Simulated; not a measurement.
# TmSb, r2SCAN: a self-consistent calculation at fixed positions

Program: an electronic-structure code (development build), plane waves with its own PAW datasets. The cell is a known structure type with other elements put in, at an estimated volume. It was generated, and needn't be a real material.

## Input

Lengths are in Å, energies in eV and positions fractional. Keys for the starting density, mixing and convergence are left out.

```yaml
crystal:
  lattice:
    - [0.0, 3.039657, 3.039657]
    - [3.039657, 0.0, 3.039657]
    - [3.039657, 3.039657, 0.0]
  atoms:
    - { symbol: Tm, position: [0.0, 0.0, 0.0] }
    - { symbol: Sb, position: [0.5, 0.5, 0.5] }
kpoints:
  mp_grid: { grid: [5, 5, 5], shift: [0.0, 0.0, 0.0] }
magnetization:
  spin_polarized: false
scf:
  occupations: { method: fermi_dirac }
  lower_state_search: standard
hamiltonian:
  pseudopotentials: { kind: paw }
  xc: r2scan
basis:
  ecutwfc: 500
```

## Result

- Free energy: -19423.3004 eV per cell, -9711.6502 eV per atom (its zero depends on the PAW datasets)
- Energy extrapolated to zero smearing: -19423.1432 eV per cell
- Valence electrons: 38
- k-points at the start of the run: 63 (the crystal's symmetry wasn't imposed)
- Spin: not polarised

Electrons near each atom are the smooth valence density's integral over a sphere (radii in Å: Tm 1.40, Sb 1.40). The spheres may overlap, only waves up to 11 Å⁻¹ are summed, and the values aren't ionic charges.

| Atom | Electrons |
|---|---|
| Tm 1 | 20.82 |
| Sb 2 | 13.32 |

Long-wave Fourier components of the smooth valence density, as its integral over the cell times exp(-iG·r), in electrons:

| h k l | d, Å | Re | Im |
|---|---|---|---|
| 0 0 1 | 3.510 | 6.98 | 0.00 |
| 0 1 0 | 3.510 | 6.98 | 0.00 |
| 1 0 0 | 3.510 | 6.98 | 0.00 |
| 1 1 1 | 3.510 | 6.98 | 0.00 |
| 0 1 1 | 3.040 | 24.9 | 0.00 |
| 1 0 1 | 3.040 | 24.9 | 0.00 |
| 1 1 0 | 3.040 | 24.9 | 0.00 |
| 0 1 -1 | 2.149 | 18.8 | 0.00 |
| 1 0 -1 | 2.149 | 18.8 | 0.00 |
| 1 1 2 | 2.149 | 18.8 | 0.00 |
| 1 2 1 | 2.149 | 18.8 | 0.00 |
| 1 -1 0 | 2.149 | 18.8 | 0.00 |
| 2 1 1 | 2.149 | 18.8 | 0.00 |
| 0 1 2 | 1.833 | 5.48 | 0.00 |

This state isn't known to be the ground state.
